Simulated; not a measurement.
# P2Ni2Sr, a composed functional: a self-consistent calculation at fixed positions

Program: an electronic-structure code (development build), plane waves with its own PAW datasets. The cell is a known structure type with other elements put in, at an estimated volume. It was generated, and needn't be a real material.

## Input

Lengths are in Å, energies in eV and positions fractional. Keys for the starting density, mixing and convergence are left out.

```yaml
crystal:
  lattice:
    - [0.0, 4.13322, 0.0]
    - [4.13322, 0.0, 0.0]
    - [2.06661, 2.06661, -4.736001]
  atoms:
    - { symbol: P, position: [0.386, 0.386, 0.228] }
    - { symbol: P, position: [0.614, 0.614, 0.772] }
    - { symbol: Ni, position: [0.75, 0.25, 0.5], spin: 2.0 }
    - { symbol: Ni, position: [0.25, 0.75, 0.5], spin: 2.0 }
    - { symbol: Sr, position: [0.0, 0.0, 0.0] }
kpoints:
  mp_grid: { grid: [5, 5, 4], shift: [0, 0, 0] }
magnetization:
  spin_polarized: true
scf:
  occupations: { method: fermi_dirac }
hamiltonian:
  pseudopotentials: { kind: paw }
  xc:
    exchange: pbe
    correlation: pbe
    exx: [{ coeff: 0.305, omega: 0.792 }, { coeff: 0.094 }]
basis:
  ecutwfc: 420
```

## Result

- Free energy: -16738.2310 eV per cell, -3347.6462 eV per atom (its zero depends on the PAW datasets)
- Energy extrapolated to zero smearing: -16738.2186 eV per cell
- Valence electrons: 56
- k-points at the start of the run: 33
- Spin: collinear
- Total spin moment of the cell: about 1.7 μB

Electrons near each atom are the smooth valence density's integral over a sphere (radii in Å: P 1.39, Ni 1.38, Sr 1.40). The spheres may overlap, only waves up to 11 Å⁻¹ are summed, and the values aren't ionic charges. The spin moments are the program's own, from other spheres that don't overlap.

| Atom | Electrons | Spin moment, μB |
|---|---|---|
| P 1 | 4.85 | 0.06 |
| P 2 | 4.85 | 0.06 |
| Ni 3 | 17.63 | 0.84 |
| Ni 4 | 17.63 | 0.84 |
| Sr 5 | 8.22 | -0.02 |

Long-wave Fourier components of the smooth valence density, as its integral over the cell times exp(-iG·r), in electrons:

| h k l | d, Å | Re | Im |
|---|---|---|---|
| 0 0 1 | 4.736 | -23.9 | 0.00 |
| 0 1 0 | 3.788 | 1.92 | 0.00 |
| 0 1 1 | 3.788 | 1.92 | 0.00 |
| 1 0 0 | 3.788 | 1.92 | 0.00 |
| 1 0 1 | 3.788 | 1.92 | 0.00 |
| 1 1 1 | 2.923 | -19.2 | 0.00 |
| 1 -1 0 | 2.923 | -19.2 | 0.00 |
| 0 1 2 | 2.509 | 4.80 | 0.00 |
| 0 1 -1 | 2.509 | 4.80 | 0.00 |
| 1 0 2 | 2.509 | 4.80 | 0.00 |
| 1 0 -1 | 2.509 | 4.80 | 0.00 |
| 1 1 0 | 2.487 | 28.5 | 0.00 |
| 1 1 2 | 2.487 | 28.5 | 0.00 |
| 1 -1 1 | 2.487 | 28.5 | 0.00 |

This state isn't known to be the ground state.
